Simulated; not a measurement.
# Cu2P2, PBEsol +U: a self-consistent calculation at fixed positions

Program: an electronic-structure code (development build), plane waves with its own PAW datasets. The cell is a known structure type with other elements put in, at an estimated volume. It was generated, and needn't be a real material.

## Input

Lengths are in Å, energies in eV and positions fractional. Keys for the starting density, mixing and convergence are left out.

```yaml
crystal:
  lattice:
    - [4.96143195, 2.48071597, 2.48071597]
    - [2.48071597, 4.96143195, 2.48071597]
    - [2.48071597, 2.48071597, 4.96143195]
  atoms:
    - { symbol: Cu, position: [0.0, 0.0, 0.0], spin: 2.0 }
    - { symbol: Cu, position: [0.5, 0.5, 0.5], spin: 2.0 }
    - { symbol: P, position: [0.25, 0.25, 0.25] }
    - { symbol: P, position: [0.75, 0.75, 0.75] }
kpoints:
  mp_grid: { grid: [6, 6, 6], shift: [0.5, 0.5, 0.5] }
magnetization:
  spin_polarized: true
scf:
  occupations: { method: fermi_dirac }
hamiltonian:
  pseudopotentials: { kind: paw }
  xc: pbesol
  hubbard:
    projectors: all-electron-ortho-atomic
    sites: [{ species: Cu, l: d, u_eff: 3.45 }]
basis:
  ecutwfc: 420
```

## Result

- Free energy: -14655.6164 eV per cell, -3663.9041 eV per atom (its zero depends on the PAW datasets)
- Energy extrapolated to zero smearing: -14655.5780 eV per cell
- Valence electrons: 48
- k-points at the start of the run: 28
- Spin: collinear, with every site's spin moment under 0.01 μB

Electrons near each atom are the smooth valence density's integral over a sphere (radii in Å: Cu 1.40, P 1.39). The spheres may overlap, only waves up to 11 Å⁻¹ are summed, and the values aren't ionic charges.

| Atom | Electrons |
|---|---|
| Cu 1 | 18.71 |
| Cu 2 | 18.71 |
| P 3 | 4.31 |
| P 4 | 4.31 |

Long-wave Fourier components of the smooth valence density, as its integral over the cell times exp(-iG·r), in electrons:

| h k l | d, Å | Re | Im |
|---|---|---|---|
| 1 0 1 | 2.865 | 25.4 | 0.00 |
| 1 1 0 | 2.865 | 25.4 | 0.00 |
| 0 1 1 | 2.865 | 25.4 | 0.00 |
| 2 2 2 | 2.865 | 25.5 | 0.00 |
| 2 1 1 | 2.481 | 28.2 | 0.00 |
| 1 2 1 | 2.481 | 28.2 | 0.00 |
| 1 1 2 | 2.481 | 28.2 | 0.00 |
| 1 0 -1 | 1.754 | 20.3 | 0.00 |
| 1 -1 0 | 1.754 | 20.3 | 0.00 |
| 0 1 -1 | 1.754 | 20.3 | 0.00 |
| 3 2 3 | 1.754 | 20.3 | 0.00 |
| 3 3 2 | 1.754 | 20.3 | 0.00 |
| 2 3 3 | 1.754 | 20.3 | 0.00 |
| 2 0 0 | 1.496 | 17.5 | 0.00 |

This state isn't known to be the ground state.
